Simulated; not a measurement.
# Ba3As3Na3, PBE: a self-consistent calculation at fixed positions

Program: an electronic-structure code (development build), plane waves with its own PAW datasets. The cell is a known structure type with other elements put in, then strained and with its atoms displaced. It was generated, and needn't be a real material.

## Input

Lengths are in Å, energies in eV and positions fractional. Keys for the starting density, mixing and convergence are left out.

```yaml
crystal:
  lattice:
    - [4.130831, 6.997266, -0.079786]
    - [-3.981843, 6.911248, -0.068541]
    - [-0.006623, -0.050433, 4.718298]
  atoms:
    - { symbol: Ba, position: [0.588836, 0.43151, 0.596349] }
    - { symbol: Ba, position: [0.394102, 0.984342, 0.474342] }
    - { symbol: Ba, position: [0.020265, 0.578155, 0.556408] }
    - { symbol: As, position: [0.346101, 0.353791, 0.112784] }
    - { symbol: As, position: [0.643275, 0.68513, 0.042019] }
    - { symbol: Na, position: [0.210133, 0.772063, 0.953847] }
    - { symbol: Na, position: [0.797063, 0.936844, 0.973313] }
    - { symbol: Na, position: [0.00178, 0.189355, 0.956136] }
    - { symbol: As, position: [0.962305, 0.027771, 0.513211] }
kpoints:
  mp_grid: { grid: [3, 3, 4], shift: [0.5, 0.0, 0.0] }
magnetization:
  spin_polarized: false
scf:
  occupations: { method: fermi_dirac }
  lower_state_search: "off"
hamiltonian:
  pseudopotentials: { kind: paw }
  xc: pbe
basis:
  ecutwfc: 420
```

## Result

- Free energy: -36882.4539 eV per cell, -4098.0504 eV per atom (its zero depends on the PAW datasets)
- Energy extrapolated to zero smearing: -36882.4532 eV per cell
- Valence electrons: 102
- k-points at the start of the run: 19
- Spin: not polarised

Electrons near each atom are the smooth valence density's integral over a sphere (radii in Å: Ba 1.40, As 1.40, Na 1.40). The spheres may overlap, only waves up to 11 Å⁻¹ are summed, and the values aren't ionic charges.

| Atom | Electrons |
|---|---|
| Ba 1 | 7.42 |
| Ba 2 | 7.40 |
| Ba 3 | 7.39 |
| As 4 | 14.00 |
| As 5 | 14.07 |
| Na 6 | 8.37 |
| Na 7 | 8.36 |
| Na 8 | 8.41 |
| As 9 | 14.09 |

Long-wave Fourier components of the smooth valence density, as the integral over the cell of the density times exp(-iG·r), in electrons:

| h k l | d, Å | Re | Im |
|---|---|---|---|
| 1 0 0 | 7.072 | 4.56 | 0.85 |
| 1 1 0 | 6.952 | 9.08 | 1.43 |
| 0 1 0 | 6.942 | 5.31 | 4.19 |
| 0 0 1 | 4.718 | 14.9 | -0.43 |
| 2 1 0 | 4.061 | 25.7 | 2.09 |
| 1 -1 0 | 4.056 | 29.0 | 9.10 |
| 1 2 0 | 3.988 | 20.4 | -7.68 |
| 1 0 -1 | 3.948 | -4.99 | -9.76 |
| 1 1 -1 | 3.943 | -11.7 | -9.21 |
| 0 1 -1 | 3.917 | -5.09 | 3.55 |
| 1 0 1 | 3.901 | -15.1 | 10.3 |
| 0 1 1 | 3.886 | -11.7 | 11.7 |
| 1 1 1 | 3.865 | -4.11 | 9.83 |
| 2 0 0 | 3.536 | 5.76 | 4.18 |

This state isn't known to be the ground state.
